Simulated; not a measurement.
# Br6N2Cs2, revPBE: a self-consistent calculation at fixed positions

Program: an electronic-structure code (development build), plane waves with its own PAW datasets. The cell is a known structure type with other elements put in, at an estimated volume. It was generated, and needn't be a real material.

## Input

Lengths are in Å, energies in eV and positions fractional. Keys for the starting density, mixing and convergence are left out.

```yaml
crystal:
  lattice:
    - [3.730696, 6.461755, 0.0]
    - [-3.730696, 6.461755, 0.0]
    - [0.0, 0.0, 6.397446]
  atoms:
    - { symbol: Br, position: [0.1614, 0.6772, 0.2715] }
    - { symbol: Br, position: [0.3228, 0.8386, 0.7715] }
    - { symbol: Br, position: [0.1614, 0.1614, 0.2715] }
    - { symbol: Br, position: [0.8386, 0.3228, 0.7715] }
    - { symbol: Br, position: [0.6772, 0.1614, 0.2715] }
    - { symbol: Br, position: [0.8386, 0.8386, 0.7715] }
    - { symbol: "N", position: [0.0, 0.0, 0.9954] }
    - { symbol: "N", position: [0.0, 0.0, 0.4954] }
    - { symbol: Cs, position: [0.3333, 0.3334, 0.75] }
    - { symbol: Cs, position: [0.6666, 0.6667, 0.25] }
kpoints:
  mp_grid: { grid: [3, 3, 3], shift: [0.0, 0.0, 0.5] }
magnetization:
  spin_polarized: false
scf:
  occupations: { method: fermi_dirac, width: 0.0284 }
  lower_state_search: "off"
hamiltonian:
  pseudopotentials: { kind: paw }
  xc: revpbe
basis:
  ecutwfc: 420
```

## Result

- Free energy: -28848.0086 eV per cell, -2884.8009 eV per atom (its zero depends on the PAW datasets)
- Energy extrapolated to zero smearing: -28847.9799 eV per cell
- Valence electrons: 70
- k-points at the start of the run: 10
- Spin: not polarised

Electrons near each atom are the smooth valence density's integral over a sphere (radii in Å: Br 1.40, N 1.02, Cs 1.40). The spheres may overlap, only waves up to 11 Å⁻¹ are summed, and the values aren't ionic charges.

| Atom | Electrons |
|---|---|
| Br 1 | 5.91 |
| Br 2 | 5.91 |
| Br 3 | 5.91 |
| Br 4 | 5.91 |
| Br 5 | 5.91 |
| Br 6 | 5.91 |
| N 7 | 4.10 |
| N 8 | 4.10 |
| Cs 9 | 6.70 |
| Cs 10 | 6.70 |

Long-wave Fourier components of the smooth valence density, as its integral over the cell times exp(-iG·r), in electrons:

| h k l | d, Å | Re | Im |
|---|---|---|---|
| 1 0 0 | 6.462 | 9.36 | 0.00 |
| 0 1 0 | 6.462 | 9.36 | 0.00 |
| 1 1 0 | 6.462 | 9.37 | 0.00 |
| 0 1 1 | 4.546 | 1.71 | 1.08 |
| 0 1 -1 | 4.546 | -1.71 | 1.08 |
| 1 0 1 | 4.546 | 1.71 | 1.08 |
| 1 0 -1 | 4.546 | -1.71 | 1.08 |
| 1 1 1 | 4.546 | -1.72 | -1.08 |
| 1 1 -1 | 4.546 | 1.72 | -1.08 |
| 1 -1 0 | 3.731 | 7.95 | 0.01 |
| 2 1 0 | 3.731 | 7.95 | 0.00 |
| 1 2 0 | 3.731 | 7.95 | 0.00 |
| 2 0 0 | 3.231 | -6.35 | 0.00 |
| 0 2 0 | 3.231 | -6.35 | 0.00 |

This state isn't known to be the ground state.
